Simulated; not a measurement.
# P2S6Tl2, r2SCAN: a self-consistent calculation at fixed positions

Program: an electronic-structure code (development build), plane waves with its own PAW datasets. The cell is a crystal's, with a point defect. It was generated, and needn't be a real material. It carries a charge of -1 e.

## Input

Lengths are in Å, energies in eV and positions fractional. Keys for the starting density, mixing and convergence are left out.

```yaml
crystal:
  lattice:
    - [-0.004216, 6.783349, 0.002125]
    - [3.892783, -3.39271, 4.421408]
    - [3.904144, 3.387858, -4.435108]
  atoms:
    - { symbol: P, position: [0.523482, 0.321938, 0.299093] }
    - { symbol: S, position: [0.512676, 0.696046, 0.711314] }
    - { symbol: P, position: [0.342737, 0.344233, 0.662649] }
    - { symbol: S, position: [0.64336, 0.67129, 0.333111] }
    - { symbol: Tl, position: [0.005032, 0.737143, 0.728758] }
    - { symbol: Tl, position: [0.005193, 0.255676, 0.242492] }
    - { symbol: S, position: [0.466902, 0.220966, 0.771687] }
    - { symbol: S, position: [0.963703, 0.208881, 0.782315] }
    - { symbol: S, position: [0.543687, 0.761005, 0.212275] }
    - { symbol: S, position: [0.017252, 0.773762, 0.220146] }
kpoints:
  mp_grid: { grid: [4, 3, 3], shift: [0.0, 0.5, 0.5] }
magnetization:
  spin_polarized: false
scf:
  occupations: { method: fermi_dirac, width: 0.059 }
  lower_state_search: "off"
hamiltonian:
  pseudopotentials: { kind: paw }
  xc: r2scan
total_charge: -1
basis:
  ecutwfc: 500
```

## Result

- Free energy: -29862.2279 eV per cell, -2986.2228 eV per atom (its zero depends on the PAW datasets)
- Energy extrapolated to zero smearing: -29862.2143 eV per cell
- Valence electrons: 73
- k-points at the start of the run: 19
- Spin: not polarised

Electrons near each atom are the smooth valence density's integral over a sphere (radii in Å: P 1.39, S 1.32, Tl 1.40). The spheres may overlap, only waves up to 11 Å⁻¹ are summed, and the values aren't ionic charges.

| Atom | Electrons |
|---|---|
| P 1 | 4.92 |
| S 2 | 5.57 |
| P 3 | 5.79 |
| S 4 | 6.68 |
| Tl 5 | 11.17 |
| Tl 6 | 11.18 |
| S 7 | 5.59 |
| S 8 | 5.44 |
| S 9 | 6.03 |
| S 10 | 5.42 |

Long-wave Fourier components of the smooth valence density, as the integral over the cell of the density times exp(-iG·r), in electrons:

| h k l | d, Å | Re | Im |
|---|---|---|---|
| 0 0 1 | 5.863 | -3.84 | 0.17 |
| 0 1 0 | 5.843 | -5.68 | 2.11 |
| 1 0 0 | 5.387 | 7.92 | 1.64 |
| 1 -1 1 | 5.384 | 9.15 | -0.04 |
| 1 -1 0 | 5.121 | 10.8 | 1.41 |
| 1 0 1 | 5.114 | 9.86 | -0.91 |
| 0 1 -1 | 4.429 | 7.27 | -2.48 |
| 0 1 1 | 3.898 | -1.51 | -1.10 |
| 2 -1 1 | 3.392 | 12.7 | -0.04 |
| 1 0 -1 | 3.355 | -1.65 | 0.27 |
| 1 -1 2 | 3.351 | -3.46 | -0.59 |
| 1 -2 1 | 3.345 | -2.82 | 0.98 |
| 1 1 0 | 3.345 | -0.72 | -1.79 |
| 1 -1 -1 | 3.163 | -13.0 | 2.88 |

This state isn't known to be the ground state.
